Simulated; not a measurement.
# Au4In2Pr2, a composed functional: a self-consistent calculation at fixed positions

Program: an electronic-structure code (development build), plane waves with its own PAW datasets. The cell is a crystal's, with a point defect. It was generated, and needn't be a real material.

## Input

Lengths are in Å, energies in eV and positions fractional. Keys for the starting density, mixing and convergence are left out.

```yaml
crystal:
  lattice:
    - [-3.426237, -0.119082, 3.513252]
    - [3.557657, -0.068104, 3.644672]
    - [0.050978, 6.997657, -0.187186]
  atoms:
    - { symbol: Au, position: [0.016882, 0.91887, 0.950709] }
    - { symbol: In, position: [0.506452, 0.426014, 0.507867] }
    - { symbol: Au, position: [0.022509, 0.444118, 0.199648] }
    - { symbol: Au, position: [0.522941, 0.027122, 0.800091] }
    - { symbol: Au, position: [0.083965, 0.493742, 0.736959] }
    - { symbol: In, position: [0.456091, 0.997922, 0.246762] }
    - { symbol: Pr, position: [0.023221, 0.024501, 0.539328] }
    - { symbol: Pr, position: [0.521139, 0.533659, 0.963171] }
kpoints:
  mp_grid: { grid: [4, 4, 3], shift: [0.0, 0.0, 0.0] }
magnetization:
  spin_polarized: false
scf:
  occupations: { method: fermi_dirac }
  lower_state_search: "off"
hamiltonian:
  pseudopotentials: { kind: paw }
  xc: { exchange: { rpw86: 0.73, slater: 0.27 }, correlation: lda }
basis:
  ecutwfc: 420
```

## Result

- Free energy: -78020.4939 eV per cell, -9752.5617 eV per atom (its zero depends on the PAW datasets)
- Energy extrapolated to zero smearing: -78020.0768 eV per cell
- Valence electrons: 128
- k-points at the start of the run: 26
- Spin: not polarised

Electrons near each atom are the smooth valence density's integral over a sphere (radii in Å: Au 1.40, In 1.40, Pr 1.40). The spheres may overlap, only waves up to 11 Å⁻¹ are summed, and the values aren't ionic charges.

| Atom | Electrons |
|---|---|
| Au 1 | 18.02 |
| In 2 | 11.62 |
| Au 3 | 17.86 |
| Au 4 | 18.11 |
| Au 5 | 18.16 |
| In 6 | 11.60 |
| Pr 7 | 10.58 |
| Pr 8 | 10.69 |

Long-wave Fourier components of the smooth valence density, as the integral over the cell of the density times exp(-iG·r), in electrons:

| h k l | d, Å | Re | Im |
|---|---|---|---|
| 0 0 1 | 6.990 | 14.5 | 16.6 |
| 0 1 0 | 5.090 | -0.10 | -5.07 |
| 1 0 0 | 4.902 | 8.92 | -12.0 |
| 0 1 -1 | 4.167 | 10.6 | 5.41 |
| 1 0 -1 | 4.107 | 5.39 | 2.57 |
| 0 1 1 | 4.064 | 3.19 | 17.8 |
| 1 0 1 | 3.926 | 8.03 | -0.87 |
| 1 1 0 | 3.573 | -12.6 | 9.50 |
| 0 0 2 | 3.495 | -11.6 | 4.06 |
| 1 -1 0 | 3.490 | -12.4 | -0.32 |
| 1 1 -1 | 3.253 | 11.9 | -2.82 |
| 1 -1 -1 | 3.143 | -3.24 | -3.59 |
| 1 1 1 | 3.115 | -17.7 | 4.57 |
| 1 -1 1 | 3.102 | -4.30 | 0.90 |

This state isn't known to be the ground state. Spin polarisation was switched off, and a magnetic state may lie much lower.
